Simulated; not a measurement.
# TiS2Li, PBE +U: a self-consistent calculation at fixed positions

Program: an electronic-structure code (development build), plane waves with its own PAW datasets. The cell is strained, with displaced atoms. It was generated, and needn't be a real material.

## Input

Lengths are in Å, energies in eV and positions fractional. Keys for the starting density, mixing and convergence are left out.

```yaml
crystal:
  lattice:
    - [1.73486, 3.023379, -0.034357]
    - [-1.753527, 3.034156, -0.034751]
    - [0.000705, -0.071377, 6.176597]
  atoms:
    - { symbol: Ti, position: [0.03001, 0.986842, 0.003494] }
    - { symbol: S, position: [0.345541, 0.325333, 0.234812] }
    - { symbol: S, position: [0.659068, 0.673025, 0.761021] }
    - { symbol: Li, position: [0.024222, 0.987418, 0.495846] }
kpoints:
  mp_grid: { grid: [6, 6, 3], shift: [0.5, 0.0, 0.5] }
magnetization:
  spin_polarized: true
scf:
  occupations: { method: fermi_dirac }
hamiltonian:
  pseudopotentials: { kind: paw }
  xc: pbe
  hubbard:
    projectors: all-electron-ortho-atomic
    sites:
      - { species: Ti, l: d, u_eff: 6.37 }
      - { species: S, l: p, u_eff: 0.0 }
    v: [{ species: [Ti, S], l: [d, p], v: 1.25, r_cut: 2.9 }]
basis:
  ecutwfc: 420
```

## Result

- Free energy: -4510.8241 eV per cell, -1127.7060 eV per atom (its zero depends on the PAW datasets)
- Energy extrapolated to zero smearing: -4510.8241 eV per cell
- Valence electrons: 27
- k-points at the start of the run: 54
- Spin: collinear
- Total spin moment of the cell: about 1.0 μB

Electrons near each atom are the smooth valence density's integral over a sphere (radii in Å: Ti 1.40, S 1.32, Li 1.40). The spheres may overlap, only waves up to 11 Å⁻¹ are summed, and the values aren't ionic charges. The spin moments are the program's own, from other spheres that don't overlap.

| Atom | Electrons | Spin moment, μB |
|---|---|---|
| Ti 1 | 10.91 | 0.82 |
| S 2 | 5.53 | -0.02 |
| S 3 | 5.49 | -0.02 |
| Li 4 | 2.77 | 0.00 |

Long-wave Fourier components of the smooth valence density, as its integral over the cell times exp(-iG·r), in electrons:

| h k l | d, Å | Re | Im |
|---|---|---|---|
| 0 0 1 | 6.175 | 8.60 | -0.27 |
| 0 0 2 | 3.088 | 3.59 | -0.37 |
| 0 1 0 | 3.031 | 6.59 | 0.73 |
| 1 1 0 | 3.028 | 6.49 | -0.89 |
| 1 0 0 | 3.015 | 6.00 | -1.63 |
| 1 1 -1 | 2.744 | 0.83 | -0.31 |
| 0 1 -1 | 2.733 | 8.67 | 0.57 |
| 1 0 -1 | 2.721 | 8.41 | -0.89 |
| 0 1 1 | 2.708 | 0.77 | 0.15 |
| 1 0 1 | 2.697 | 0.94 | -1.19 |
| 1 1 1 | 2.695 | 8.49 | -0.75 |
| 1 1 -2 | 2.187 | 7.62 | -0.56 |
| 0 1 -2 | 2.176 | 8.22 | 0.68 |
| 1 0 -2 | 2.169 | 8.43 | -1.13 |

A later search on this cell and these settings reached a lower state, so the state above isn't the ground state.
